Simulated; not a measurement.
# Pd4As8, PBE: a self-consistent calculation at fixed positions

Program: an electronic-structure code (development build), plane waves with its own PAW datasets. The cell matches entry 9014218 of the Crystallography Open Database, at 0.983 times its volume per atom.

## Input

Lengths are in Å, energies in eV and positions fractional. Keys for the starting density, mixing and convergence are left out.

```yaml
crystal:
  lattice:
    - [5.951098, 0.0, 0.0]
    - [0.0, 5.951098, 0.0]
    - [0.0, 0.0, 5.951098]
  atoms:
    - { symbol: Pd, position: [0.0, 0.0, 0.0] }
    - { symbol: Pd, position: [0.5, 0.0, 0.5] }
    - { symbol: Pd, position: [0.5, 0.5, 0.0] }
    - { symbol: Pd, position: [0.0, 0.5, 0.5] }
    - { symbol: As, position: [0.383, 0.383, 0.383] }
    - { symbol: As, position: [0.117, 0.617, 0.883] }
    - { symbol: As, position: [0.883, 0.117, 0.617] }
    - { symbol: As, position: [0.617, 0.883, 0.117] }
    - { symbol: As, position: [0.617, 0.617, 0.617] }
    - { symbol: As, position: [0.883, 0.383, 0.117] }
    - { symbol: As, position: [0.117, 0.883, 0.383] }
    - { symbol: As, position: [0.383, 0.117, 0.883] }
kpoints:
  mp_grid: { grid: [3, 3, 3], shift: [0.0, 0.0, 0.0] }
magnetization:
  spin_polarized: false
scf:
  occupations: { method: fermi_dirac }
  lower_state_search: "off"
hamiltonian:
  pseudopotentials: { kind: paw }
  xc: pbe
basis:
  ecutwfc: 420
```

## Result

- Free energy: -66744.0079 eV per cell, -5562.0007 eV per atom (its zero depends on the PAW datasets)
- Energy extrapolated to zero smearing: -66743.9475 eV per cell
- Valence electrons: 192
- k-points at the start of the run: 4
- Spin: not polarised

Electrons near each atom are the smooth valence density's integral over a sphere (radii in Å: Pd 1.40, As 1.40). The spheres may overlap, only waves up to 11 Å⁻¹ are summed, and the values aren't ionic charges.

| Atom | Electrons |
|---|---|
| Pd 1 | 17.64 |
| Pd 2 | 17.64 |
| Pd 3 | 17.64 |
| Pd 4 | 17.64 |
| As 5 | 14.20 |
| As 6 | 14.20 |
| As 7 | 14.20 |
| As 8 | 14.20 |
| As 9 | 14.20 |
| As 10 | 14.20 |
| As 11 | 14.20 |
| As 12 | 14.20 |

Long-wave Fourier components of the smooth valence density, as its integral over the cell times exp(-iG·r), in electrons:

| h k l | d, Å | Re | Im |
|---|---|---|---|
| 1 1 1 | 3.436 | 15.6 | 0.00 |
| 1 1 -1 | 3.436 | 15.6 | 0.00 |
| 1 -1 1 | 3.436 | 15.6 | 0.00 |
| 1 -1 -1 | 3.436 | 15.6 | 0.00 |
| 0 0 2 | 2.975 | 54.2 | 0.00 |
| 0 2 0 | 2.975 | 54.2 | 0.00 |
| 2 0 0 | 2.975 | 54.2 | 0.00 |
| 0 2 1 | 2.661 | 49.1 | 0.00 |
| 0 2 -1 | 2.661 | -49.1 | 0.00 |
| 1 0 2 | 2.661 | 49.1 | 0.00 |
| 1 0 -2 | 2.661 | -49.1 | 0.00 |
| 2 1 0 | 2.661 | 49.1 | 0.00 |
| 2 -1 0 | 2.661 | -49.1 | 0.00 |
| 1 2 1 | 2.429 | -33.9 | 0.00 |

This state isn't known to be the ground state.
